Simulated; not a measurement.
# Na2N4P2, a composed functional: a self-consistent calculation at fixed positions

Program: an electronic-structure code (development build), plane waves with its own PAW datasets. The cell is a known structure type with other elements put in, at an estimated volume, with no exact symmetry. It was generated, and needn't be a real material.

## Input

Lengths are in Å, energies in eV and positions fractional. Keys for the starting density, mixing and convergence are left out.

```yaml
crystal:
  lattice:
    - [-2.44734039, 2.42551052, 3.42606731]
    - [2.41654837, -2.4196688, 3.39995694]
    - [2.45090731, 2.42323572, -3.42190372]
  atoms:
    - { symbol: Na, position: [0.501039, 0.514369, 0.003415] }
    - { symbol: Na, position: [0.23982, 0.745138, 0.483466] }
    - { symbol: "N", position: [0.374004, 0.252498, 0.373009] }
    - { symbol: "N", position: [0.7538, 0.132321, 0.137004] }
    - { symbol: "N", position: [0.883353, 0.004094, 0.637189] }
    - { symbol: "N", position: [0.997395, 0.612473, 0.883115] }
    - { symbol: P, position: [0.012888, 0.020417, 0.026652] }
    - { symbol: P, position: [0.745842, 0.245659, 0.48916] }
kpoints:
  mp_grid: { grid: [5, 5, 5], shift: [0.0, 0.0, 0.5] }
magnetization:
  spin_polarized: false
scf:
  occupations: { method: fermi_dirac }
  lower_state_search: "off"
hamiltonian:
  pseudopotentials: { kind: paw }
  xc: { exchange: rpbe, correlation: lyp }
basis:
  ecutwfc: 420
```

## Result

- Free energy: -6046.8191 eV per cell, -755.8524 eV per atom (its zero depends on the PAW datasets)
- Energy extrapolated to zero smearing: -6046.8191 eV per cell
- Valence electrons: 48
- k-points at the start of the run: 63
- Spin: not polarised

Electrons near each atom are the smooth valence density's integral over a sphere (radii in Å: Na 1.40, N 1.02, P 1.39). The spheres may overlap, only waves up to 11 Å⁻¹ are summed, and the values aren't ionic charges.

| Atom | Electrons |
|---|---|
| Na 1 | 8.56 |
| Na 2 | 8.59 |
| N 3 | 5.59 |
| N 4 | 5.56 |
| N 5 | 5.43 |
| N 6 | 5.39 |
| P 7 | 8.12 |
| P 8 | 8.36 |

Long-wave Fourier components of the smooth valence density, as the integral over the cell of the density times exp(-iG·r), in electrons:

| h k l | d, Å | Re | Im |
|---|---|---|---|
| 1 0 -1 | 3.980 | -0.33 | 0.76 |
| 1 0 0 | 3.956 | 0.03 | -0.94 |
| 0 1 -1 | 3.950 | -1.46 | -0.22 |
| 0 1 0 | 3.946 | -1.30 | 0.58 |
| 0 0 1 | 3.438 | 0.19 | -1.52 |
| 1 -1 0 | 3.433 | -0.12 | 0.55 |
| 1 1 -1 | 3.413 | -0.71 | -0.56 |
| 1 -1 -1 | 2.434 | 8.01 | 0.11 |
| 2 0 -1 | 2.429 | 13.9 | -8.14 |
| 1 1 -2 | 2.428 | 13.1 | 7.34 |
| 1 -1 1 | 2.424 | 7.69 | 1.37 |
| 1 1 0 | 2.416 | 13.8 | 7.63 |
| 0 2 -1 | 2.411 | 14.1 | -10.2 |
| 1 0 -2 | 2.078 | -11.3 | -4.47 |

This state isn't known to be the ground state.
